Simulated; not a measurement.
# Pr2KCsCd2Se6, r2SCAN: a self-consistent calculation at fixed positions

Program: an electronic-structure code (development build), plane waves with its own PAW datasets. The cell is a crystal's, with a point defect. It was generated, and needn't be a real material.

## Input

Lengths are in Å, energies in eV and positions fractional. Keys for the starting density, mixing and convergence are left out.

```yaml
crystal:
  lattice:
    - [4.34799, -0.12579, 0.000627]
    - [2.401383, -7.680256, 0.119371]
    - [-0.001633, 0.171596, -11.493536]
  atoms:
    - { symbol: Pr, position: [0.007127, 0.028866, 0.010679] }
    - { symbol: Pr, position: [0.996295, 0.023024, 0.49355] }
    - { symbol: K, position: [0.775935, 0.53007, 0.757883] }
    - { symbol: Cs, position: [0.333386, 0.455764, 0.253871] }
    - { symbol: Cd, position: [0.479976, 0.118028, 0.760595] }
    - { symbol: Cd, position: [0.521212, 0.919551, 0.237628] }
    - { symbol: Se, position: [0.08369, 0.861906, 0.728613] }
    - { symbol: Se, position: [0.959698, 0.13449, 0.245142] }
    - { symbol: Se, position: [0.38999, 0.248621, 0.950583] }
    - { symbol: Se, position: [0.5874, 0.773071, 0.425864] }
    - { symbol: Se, position: [0.627809, 0.748735, 0.057428] }
    - { symbol: Se, position: [0.361728, 0.250727, 0.551767] }
kpoints:
  mp_grid: { grid: [5, 3, 2], shift: [0.0, 0.5, 0.5] }
magnetization:
  spin_polarized: false
scf:
  occupations: { method: fermi_dirac, width: 0.0905 }
  lower_state_search: standard
hamiltonian:
  pseudopotentials: { kind: paw }
  xc: r2scan
basis:
  ecutwfc: 500
```

## Result

- Free energy: -70545.2855 eV per cell, -5878.7738 eV per atom (its zero depends on the PAW datasets)
- Energy extrapolated to zero smearing: -70545.0044 eV per cell
- Valence electrons: 180
- k-points at the start of the run: 15
- Spin: not polarised

Electrons near each atom are the smooth valence density's integral over a sphere (radii in Å: Pr 1.40, K 1.40, Cs 1.40, Cd 1.40, Se 1.40). The spheres may overlap, only waves up to 11 Å⁻¹ are summed, and the values aren't ionic charges.

| Atom | Electrons |
|---|---|
| Pr 1 | 10.39 |
| Pr 2 | 10.38 |
| K 3 | 7.80 |
| Cs 4 | 6.71 |
| Cd 5 | 18.80 |
| Cd 6 | 18.99 |
| Se 7 | 15.02 |
| Se 8 | 15.26 |
| Se 9 | 15.25 |
| Se 10 | 15.16 |
| Se 11 | 15.12 |
| Se 12 | 15.14 |

Long-wave Fourier components of the smooth valence density, as its integral over the cell times exp(-iG·r), in electrons:

| h k l | d, Å | Re | Im |
|---|---|---|---|
| 0 0 1 | 11.489 | 2.08 | -3.92 |
| 0 1 0 | 7.605 | 58.6 | -7.40 |
| 0 1 -1 | 6.433 | -17.2 | 4.10 |
| 0 1 1 | 6.254 | 15.2 | -7.11 |
| 0 0 2 | 5.745 | -14.5 | -2.93 |
| 0 1 -2 | 4.653 | -16.5 | 0.24 |
| 0 1 2 | 4.518 | -11.6 | -5.92 |
| 1 1 0 | 4.242 | -26.1 | -4.20 |
| 1 0 0 | 4.112 | -31.7 | -3.38 |
| 1 1 -1 | 3.989 | 25.8 | -0.26 |
| 1 1 1 | 3.970 | -32.5 | 0.33 |
| 1 0 1 | 3.883 | 11.9 | 8.33 |
| 1 0 -1 | 3.860 | -18.5 | 1.60 |
| 0 0 3 | 3.830 | 0.66 | -6.05 |

This state isn't known to be the ground state.
